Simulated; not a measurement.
# Cs2Cl7, a composed functional: a self-consistent calculation at fixed positions

Program: an electronic-structure code (development build), plane waves with its own PAW datasets. The cell is a known structure type with other elements put in, then strained and with its atoms displaced. It was generated, and needn't be a real material.

## Input

Lengths are in Å, energies in eV and positions fractional. Keys for the starting density, mixing and convergence are left out.

```yaml
crystal:
  lattice:
    - [-0.05127, 5.077255, 5.120679]
    - [5.202762, -0.099277, 5.168686]
    - [5.15464, 5.07714, -0.051155]
  atoms:
    - { symbol: Cs, position: [0.257609, 0.258546, 0.237454] }
    - { symbol: Cs, position: [0.727944, 0.749507, 0.775997] }
    - { symbol: Cl, position: [0.028419, 0.9934, 0.989189] }
    - { symbol: Cl, position: [0.253558, 0.768809, 0.232155] }
    - { symbol: Cl, position: [0.198422, 0.773079, 0.773554] }
    - { symbol: Cl, position: [0.779232, 0.19565, 0.796162] }
    - { symbol: Cl, position: [0.721881, 0.212917, 0.250027] }
    - { symbol: Cl, position: [0.234519, 0.226489, 0.737921] }
    - { symbol: Cl, position: [0.749725, 0.755727, 0.250398] }
kpoints:
  mp_grid: { grid: [3, 3, 3], shift: [0.0, 0.0, 0.5] }
magnetization:
  spin_polarized: false
scf:
  occupations: { method: fermi_dirac }
  lower_state_search: "off"
hamiltonian:
  pseudopotentials: { kind: paw }
  xc: { exchange: b88, correlation: lyp }
basis:
  ecutwfc: 420
```

## Result

- Free energy: -18975.8961 eV per cell, -2108.4329 eV per atom (its zero depends on the PAW datasets)
- Energy extrapolated to zero smearing: -18975.8147 eV per cell
- Valence electrons: 67
- k-points at the start of the run: 14
- Spin: not polarised

Electrons near each atom are the smooth valence density's integral over a sphere (radii in Å: Cs 1.40, Cl 1.28). The spheres may overlap, only waves up to 11 Å⁻¹ are summed, and the values aren't ionic charges.

| Atom | Electrons |
|---|---|
| Cs 1 | 6.69 |
| Cs 2 | 6.68 |
| Cl 3 | 6.09 |
| Cl 4 | 6.09 |
| Cl 5 | 6.13 |
| Cl 6 | 6.13 |
| Cl 7 | 6.10 |
| Cl 8 | 6.13 |
| Cl 9 | 6.09 |

Long-wave Fourier components of the smooth valence density, as its integral over the cell times exp(-iG·r), in electrons:

| h k l | d, Å | Re | Im |
|---|---|---|---|
| 0 1 0 | 6.042 | 11.2 | 0.76 |
| 0 0 1 | 5.967 | 9.90 | -0.18 |
| 1 0 0 | 5.966 | 6.64 | -0.73 |
| 1 1 1 | 5.888 | 10.4 | 0.38 |
| 0 1 1 | 5.204 | 4.71 | 2.98 |
| 1 1 0 | 5.170 | 3.91 | 1.18 |
| 1 0 1 | 5.125 | 4.91 | 4.29 |
| 1 -1 0 | 3.687 | 4.58 | -0.33 |
| 0 1 -1 | 3.675 | 4.35 | -0.68 |
| 1 0 -1 | 3.669 | 3.58 | -3.32 |
| 1 2 1 | 3.666 | 4.71 | -4.07 |
| 1 1 2 | 3.617 | 3.87 | 1.14 |
| 2 1 1 | 3.605 | 2.89 | 3.05 |
| 0 2 1 | 3.153 | 3.20 | 1.05 |

This state isn't known to be the ground state.
